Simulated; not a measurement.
# K4Br4, a composed functional: a self-consistent calculation at fixed positions

Program: an electronic-structure code (development build), plane waves with its own PAW datasets. The cell is strained, with displaced atoms. It was generated, and needn't be a real material.

## Input

Lengths are in Å, energies in eV and positions fractional. Keys for the starting density, mixing and convergence are left out.

```yaml
crystal:
  lattice:
    - [7.886181, 0.061127, -0.05817]
    - [0.035497, 4.591233, 0.039078]
    - [-0.059973, 0.06938, 8.138503]
  atoms:
    - { symbol: K, position: [0.092759, 0.695122, 0.962197] }
    - { symbol: K, position: [0.591065, 0.215674, 0.986142] }
    - { symbol: K, position: [0.900351, 0.209498, 0.499259] }
    - { symbol: K, position: [0.418714, 0.728829, 0.474713] }
    - { symbol: Br, position: [0.26203, 0.212901, 0.744505] }
    - { symbol: Br, position: [0.750314, 0.736818, 0.742652] }
    - { symbol: Br, position: [0.758778, 0.721515, 0.23365] }
    - { symbol: Br, position: [0.232064, 0.287162, 0.257563] }
kpoints:
  mp_grid: { grid: [3, 4, 3], shift: [0.5, 0.5, 0.0] }
magnetization:
  spin_polarized: false
scf:
  occupations: { method: fermi_dirac }
  lower_state_search: "off"
hamiltonian:
  pseudopotentials: { kind: paw }
  xc: { exchange: r2scan, correlation: pbesol }
basis:
  ecutwfc: 500
```

## Result

- Free energy: -17395.4797 eV per cell, -2174.4350 eV per atom (its zero depends on the PAW datasets)
- Energy extrapolated to zero smearing: -17395.4797 eV per cell
- Valence electrons: 64
- k-points at the start of the run: 18
- Spin: not polarised

Electrons near each atom are the smooth valence density's integral over a sphere (radii in Å: K 1.40, Br 1.40). The spheres may overlap, only waves up to 11 Å⁻¹ are summed, and the values aren't ionic charges.

| Atom | Electrons |
|---|---|
| K 1 | 7.83 |
| K 2 | 7.82 |
| K 3 | 7.82 |
| K 4 | 7.82 |
| Br 5 | 6.15 |
| Br 6 | 6.16 |
| Br 7 | 6.14 |
| Br 8 | 6.14 |

Long-wave Fourier components of the smooth valence density, as its integral over the cell times exp(-iG·r), in electrons:

| h k l | d, Å | Re | Im |
|---|---|---|---|
| 0 0 1 | 8.137 | -0.32 | 1.26 |
| 1 0 0 | 7.885 | 0.07 | 0.73 |
| 1 0 -1 | 5.705 | 0.15 | -0.42 |
| 1 0 1 | 5.621 | 0.24 | 0.56 |
| 0 1 0 | 4.590 | -1.35 | 0.10 |
| 0 0 2 | 4.069 | 6.01 | 4.76 |
| 0 1 1 | 4.028 | -1.50 | 2.39 |
| 1 1 0 | 3.994 | -5.44 | 1.88 |
| 0 1 -1 | 3.969 | -1.53 | -2.06 |
| 2 0 0 | 3.942 | -7.16 | 0.01 |
| 1 -1 0 | 3.940 | 3.05 | 2.22 |
| 1 0 -2 | 3.638 | -4.05 | 1.17 |
| 1 1 1 | 3.596 | -6.13 | 19.2 |
| 1 0 2 | 3.594 | 2.10 | 0.86 |

This state isn't known to be the ground state.
